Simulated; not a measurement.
# Rb4Cs4Pt4, a composed functional: a self-consistent calculation at fixed positions

Program: an electronic-structure code (development build), plane waves with its own PAW datasets. The cell is a known structure type with other elements put in, at an estimated volume. It was generated, and needn't be a real material.

## Input

Lengths are in Å, energies in eV and positions fractional. Keys for the starting density, mixing and convergence are left out.

```yaml
crystal:
  lattice:
    - [8.464213, 0.0, 0.0]
    - [0.0, 5.018559, 0.0]
    - [0.0, 0.0, 9.701082]
  atoms:
    - { symbol: Rb, position: [0.7573, 0.25, 0.6223] }
    - { symbol: Rb, position: [0.7427, 0.75, 0.1223] }
    - { symbol: Rb, position: [0.2573, 0.25, 0.8777] }
    - { symbol: Rb, position: [0.2427, 0.75, 0.3777] }
    - { symbol: Cs, position: [0.0257, 0.25, 0.1779] }
    - { symbol: Cs, position: [0.4743, 0.75, 0.6779] }
    - { symbol: Cs, position: [0.5257, 0.25, 0.3221] }
    - { symbol: Cs, position: [0.9743, 0.75, 0.8221] }
    - { symbol: Pt, position: [0.1448, 0.25, 0.5631] }
    - { symbol: Pt, position: [0.3552, 0.75, 0.0631] }
    - { symbol: Pt, position: [0.6448, 0.25, 0.9369] }
    - { symbol: Pt, position: [0.8552, 0.75, 0.4369] }
kpoints:
  mp_grid: { grid: [2, 4, 2], shift: [0.5, 0.5, 0.5] }
magnetization:
  spin_polarized: false
scf:
  occupations: { method: fermi_dirac, width: 0.0321 }
  lower_state_search: "off"
hamiltonian:
  pseudopotentials: { kind: paw }
  xc: { exchange: pbe, correlation: lda }
basis:
  ecutwfc: 420
```

## Result

- Free energy: -86631.6416 eV per cell, -7219.3035 eV per atom (its zero depends on the PAW datasets)
- Energy extrapolated to zero smearing: -86631.6416 eV per cell
- Valence electrons: 144
- k-points at the start of the run: 2
- Spin: not polarised

Electrons near each atom are the smooth valence density's integral over a sphere (radii in Å: Rb 1.40, Cs 1.40, Pt 1.40). The spheres may overlap, only waves up to 11 Å⁻¹ are summed, and the values aren't ionic charges.

| Atom | Electrons |
|---|---|
| Rb 1 | 7.55 |
| Rb 2 | 7.55 |
| Rb 3 | 7.55 |
| Rb 4 | 7.55 |
| Cs 5 | 6.72 |
| Cs 6 | 6.72 |
| Cs 7 | 6.72 |
| Cs 8 | 6.72 |
| Pt 9 | 16.90 |
| Pt 10 | 16.90 |
| Pt 11 | 16.90 |
| Pt 12 | 16.90 |

Long-wave Fourier components of the smooth valence density, as its integral over the cell times exp(-iG·r), in electrons:

| h k l | d, Å | Re | Im |
|---|---|---|---|
| 1 0 1 | 6.378 | -26.2 | 0.00 |
| 1 0 -1 | 6.378 | -26.2 | 0.00 |
| 0 0 2 | 4.851 | 29.1 | 0.00 |
| 0 1 1 | 4.457 | 20.4 | 0.00 |
| 0 1 -1 | 4.457 | -20.4 | 0.00 |
| 2 0 0 | 4.232 | -18.9 | 0.00 |
| 1 0 2 | 4.208 | -11.3 | 0.00 |
| 1 0 -2 | 4.208 | 11.3 | 0.00 |
| 1 1 1 | 3.944 | 22.4 | 0.00 |
| 1 1 -1 | 3.944 | 22.4 | 0.00 |
| 1 -1 1 | 3.944 | -22.4 | 0.00 |
| 1 -1 -1 | 3.944 | -22.4 | 0.00 |
| 2 0 1 | 3.879 | 13.7 | 0.00 |
| 2 0 -1 | 3.879 | -13.7 | 0.00 |

This state isn't known to be the ground state.
